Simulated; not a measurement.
# Ti2Cl2O2, PBE: a self-consistent calculation at fixed positions

Program: an electronic-structure code (development build), plane waves with its own PAW datasets. The cell is a known structure type with other elements put in, at an estimated volume. It was generated, and needn't be a real material.

## Input

Lengths are in Å, energies in eV and positions fractional. Keys for the starting density, mixing and convergence are left out.

```yaml
crystal:
  lattice:
    - [3.799447, 0.0, 0.0]
    - [0.0, 3.316977, 0.0]
    - [0.0, 0.0, 7.950694]
  atoms:
    - { symbol: Ti, position: [0.0, 0.5, 0.1148] }
    - { symbol: Ti, position: [0.5, 0.0, 0.8852] }
    - { symbol: Cl, position: [0.0, 0.0, 0.3279] }
    - { symbol: Cl, position: [0.5, 0.5, 0.6721] }
    - { symbol: O, position: [0.0, 0.0, 0.9542] }
    - { symbol: O, position: [0.5, 0.5, 0.0458] }
kpoints:
  mp_grid: { grid: [5, 5, 3], shift: [0.0, 0.0, 0.0] }
magnetization:
  spin_polarized: false
scf:
  occupations: { method: fermi_dirac, width: 0.0168 }
  lower_state_search: "off"
hamiltonian:
  pseudopotentials: { kind: paw }
  xc: pbe
basis:
  ecutwfc: 420
```

## Result

- Free energy: -8301.6707 eV per cell, -1383.6118 eV per atom (its zero depends on the PAW datasets)
- Energy extrapolated to zero smearing: -8301.6658 eV per cell
- Valence electrons: 50
- k-points at the start of the run: 18
- Spin: not polarised

Electrons near each atom are the smooth valence density's integral over a sphere (radii in Å: Ti 1.40, Cl 1.28, O 0.95). The spheres may overlap, only waves up to 11 Å⁻¹ are summed, and the values aren't ionic charges.

| Atom | Electrons |
|---|---|
| Ti 1 | 11.47 |
| Ti 2 | 11.47 |
| Cl 3 | 6.29 |
| Cl 4 | 6.29 |
| O 5 | 5.79 |
| O 6 | 5.79 |

Long-wave Fourier components of the smooth valence density, as its integral over the cell times exp(-iG·r), in electrons:

| h k l | d, Å | Re | Im |
|---|---|---|---|
| 0 0 1 | 7.951 | 21.5 | 0.00 |
| 0 0 2 | 3.975 | 5.51 | 0.00 |
| 1 0 1 | 3.428 | 0.00 | -15.1 |
| 1 0 -1 | 3.428 | 0.00 | 15.1 |
| 0 1 1 | 3.061 | 0.00 | 5.85 |
| 0 1 -1 | 3.061 | 0.00 | -5.85 |
| 1 0 2 | 2.747 | 0.00 | -3.82 |
| 1 0 -2 | 2.747 | 0.00 | 3.82 |
| 0 0 3 | 2.650 | 3.79 | 0.00 |
| 0 1 2 | 2.547 | 0.00 | 21.2 |
| 0 1 -2 | 2.547 | 0.00 | -21.2 |
| 1 1 0 | 2.499 | 0.52 | 0.00 |
| 1 -1 0 | 2.499 | 0.52 | 0.00 |
| 1 1 1 | 2.384 | -3.84 | 0.00 |

This state isn't known to be the ground state.
